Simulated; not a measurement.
# Au4B4Cl2, a composed functional: a self-consistent calculation at fixed positions

Program: an electronic-structure code (development build), plane waves with its own PAW datasets. The cell is a known structure type with other elements put in, at an estimated volume, with no exact symmetry. It was generated, and needn't be a real material.

## Input

Lengths are in Å, energies in eV and positions fractional. Keys for the starting density, mixing and convergence are left out.

```yaml
crystal:
  lattice:
    - [0.07262812, 5.01661012, 3.0836102]
    - [0.00480615, -5.00708778, 3.06829908]
    - [5.67947565, 0.03496258, -3.00303013]
  atoms:
    - { symbol: Au, position: [0.734198, 0.491907, 0.976148] }
    - { symbol: Au, position: [0.994027, 0.775155, 0.531536] }
    - { symbol: Au, position: [0.266833, 0.513215, 0.013261] }
    - { symbol: Au, position: [0.000551, 0.316566, 0.526857] }
    - { symbol: B, position: [0.711602, 0.793777, 0.253043] }
    - { symbol: B, position: [0.065949, 0.505504, 0.265247] }
    - { symbol: B, position: [0.281412, 0.205305, 0.733566] }
    - { symbol: B, position: [0.922889, 0.544742, 0.771238] }
    - { symbol: Cl, position: [0.357682, 0.164894, 0.259959] }
    - { symbol: Cl, position: [0.631084, 0.851249, 0.727944] }
kpoints:
  mp_grid: { grid: [4, 4, 3], shift: [0.5, 0.0, 0.0] }
magnetization:
  spin_polarized: false
scf:
  occupations: { method: fermi_dirac }
  lower_state_search: "off"
hamiltonian:
  pseudopotentials: { kind: paw }
  xc: { exchange: { pbe: 0.26, rpw86: 0.74 }, correlation: pbe }
basis:
  ecutwfc: 420
```

## Result

- Free energy: -55638.4469 eV per cell, -5563.8447 eV per atom (its zero depends on the PAW datasets)
- Energy extrapolated to zero smearing: -55638.3889 eV per cell
- Valence electrons: 102
- k-points at the start of the run: 24
- Spin: not polarised

Electrons near each atom are the smooth valence density's integral over a sphere (radii in Å: Au 1.40, B 1.15, Cl 1.28). The spheres may overlap, only waves up to 11 Å⁻¹ are summed, and the values aren't ionic charges.

| Atom | Electrons |
|---|---|
| Au 1 | 18.13 |
| Au 2 | 18.04 |
| Au 3 | 17.97 |
| Au 4 | 17.98 |
| B 5 | 2.48 |
| B 6 | 2.53 |
| B 7 | 2.63 |
| B 8 | 3.02 |
| Cl 9 | 6.11 |
| Cl 10 | 6.12 |

Long-wave Fourier components of the smooth valence density, as its integral over the cell times exp(-iG·r), in electrons:

| h k l | d, Å | Re | Im |
|---|---|---|---|
| 0 0 1 | 5.716 | -1.05 | 6.98 |
| 1 -1 0 | 5.011 | 0.98 | -1.36 |
| 1 0 0 | 4.823 | 23.5 | 0.34 |
| 0 1 0 | 4.786 | -31.5 | 1.96 |
| 0 1 -1 | 4.734 | -21.5 | 0.51 |
| 1 0 -1 | 4.719 | -22.8 | -5.80 |
| 1 -1 1 | 3.794 | 1.85 | -0.27 |
| 1 -1 -1 | 3.743 | 4.93 | 1.17 |
| 1 0 1 | 3.127 | -32.6 | 3.75 |
| 0 1 1 | 3.103 | -25.4 | -1.38 |
| 1 1 -1 | 3.075 | 3.99 | -0.38 |
| 0 1 -2 | 3.060 | -29.9 | 2.58 |
| 1 0 -2 | 3.042 | 27.1 | 7.80 |
| 2 -1 0 | 2.863 | 11.6 | -1.59 |

This state isn't known to be the ground state.
